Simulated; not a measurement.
# Ni4Hf4O12, PBE: a self-consistent calculation at fixed positions

Program: an electronic-structure code (development build), plane waves with its own PAW datasets. The cell is a known structure type with other elements put in, at an estimated volume. It was generated, and needn't be a real material.

## Input

Lengths are in Å, energies in eV and positions fractional. Keys for the starting density, mixing and convergence are left out.

```yaml
crystal:
  lattice:
    - [5.0588394, 0.0, 0.0]
    - [-2.5294197, 4.38108652, 0.0]
    - [0.0, 0.0, 8.64738896]
  atoms:
    - { symbol: Ni, position: [0.0, 0.0, 0.0] }
    - { symbol: Ni, position: [0.0, 0.0, 0.5] }
    - { symbol: Ni, position: [0.0, 0.0, 0.25] }
    - { symbol: Ni, position: [0.0, 0.0, 0.75] }
    - { symbol: Hf, position: [0.3333, 0.6667, 0.375] }
    - { symbol: Hf, position: [0.3333, 0.6667, 0.875] }
    - { symbol: Hf, position: [0.6666, 0.3333, 0.125] }
    - { symbol: Hf, position: [0.6666, 0.3333, 0.625] }
    - { symbol: O, position: [0.1462, 0.8538, 0.125] }
    - { symbol: O, position: [0.1462, 0.8538, 0.625] }
    - { symbol: O, position: [0.2924, 0.1462, 0.375] }
    - { symbol: O, position: [0.2924, 0.1462, 0.875] }
    - { symbol: O, position: [0.1462, 0.2924, 0.125] }
    - { symbol: O, position: [0.1462, 0.2924, 0.625] }
    - { symbol: O, position: [0.8538, 0.1462, 0.375] }
    - { symbol: O, position: [0.8538, 0.1462, 0.875] }
    - { symbol: O, position: [0.7076, 0.8538, 0.125] }
    - { symbol: O, position: [0.7076, 0.8538, 0.625] }
    - { symbol: O, position: [0.8538, 0.7076, 0.375] }
    - { symbol: O, position: [0.8538, 0.7076, 0.875] }
kpoints:
  mp_grid: { grid: [4, 4, 2], shift: [0.0, 0.0, 0.5] }
magnetization:
  spin_polarized: true
scf:
  occupations: { method: fermi_dirac }
hamiltonian:
  pseudopotentials: { kind: paw }
  xc: pbe
basis:
  ecutwfc: 420
```

## Result

- Free energy: -93029.3064 eV per cell, -4651.4653 eV per atom (its zero depends on the PAW datasets)
- Energy extrapolated to zero smearing: -93029.0902 eV per cell
- Valence electrons: 248
- k-points at the start of the run: 7
- Spin: collinear, with every site's spin moment under 0.01 μB

Electrons near each atom are the smooth valence density's integral over a sphere (radii in Å: Ni 1.38, Hf 1.40, O 0.95). The spheres may overlap, only waves up to 11 Å⁻¹ are summed, and the values aren't ionic charges.

| Atom | Electrons |
|---|---|
| Ni 1 | 22.85 |
| Ni 2 | 22.85 |
| Ni 3 | 22.85 |
| Ni 4 | 22.85 |
| Hf 5 | 23.65 |
| Hf 6 | 23.65 |
| Hf 7 | 23.65 |
| Hf 8 | 23.65 |
| O 9 | 5.94 |
| O 10 | 5.94 |
| O 11 | 5.94 |
| O 12 | 5.94 |
| O 13 | 5.94 |
| O 14 | 5.94 |
| O 15 | 5.94 |
| O 16 | 5.94 |
| O 17 | 5.94 |
| O 18 | 5.94 |
| O 19 | 5.94 |
| O 20 | 5.94 |

Long-wave Fourier components of the smooth valence density, as its integral over the cell times exp(-iG·r), in electrons:

| h k l | d, Å | Re | Im |
|---|---|---|---|
| 0 1 0 | 4.381 | 39.8 | 0.00 |
| 1 0 0 | 4.381 | 39.8 | -0.01 |
| 1 -1 0 | 4.381 | 39.8 | -0.01 |
| 0 1 2 | 3.077 | -49.4 | 0.00 |
| 0 1 -2 | 3.077 | 49.4 | 0.00 |
| 1 0 2 | 3.077 | 49.4 | 0.02 |
| 1 0 -2 | 3.077 | -49.4 | -0.02 |
| 1 -1 2 | 3.077 | -49.4 | -0.02 |
| 1 -1 -2 | 3.077 | 49.4 | 0.02 |
| 1 1 0 | 2.529 | 96.9 | 0.02 |
| 1 -2 0 | 2.529 | 96.9 | 0.02 |
| 2 -1 0 | 2.529 | 96.9 | 0.04 |
| 0 2 0 | 2.191 | -0.80 | 0.00 |
| 2 0 0 | 2.191 | -0.77 | -0.02 |

This state isn't known to be the ground state.
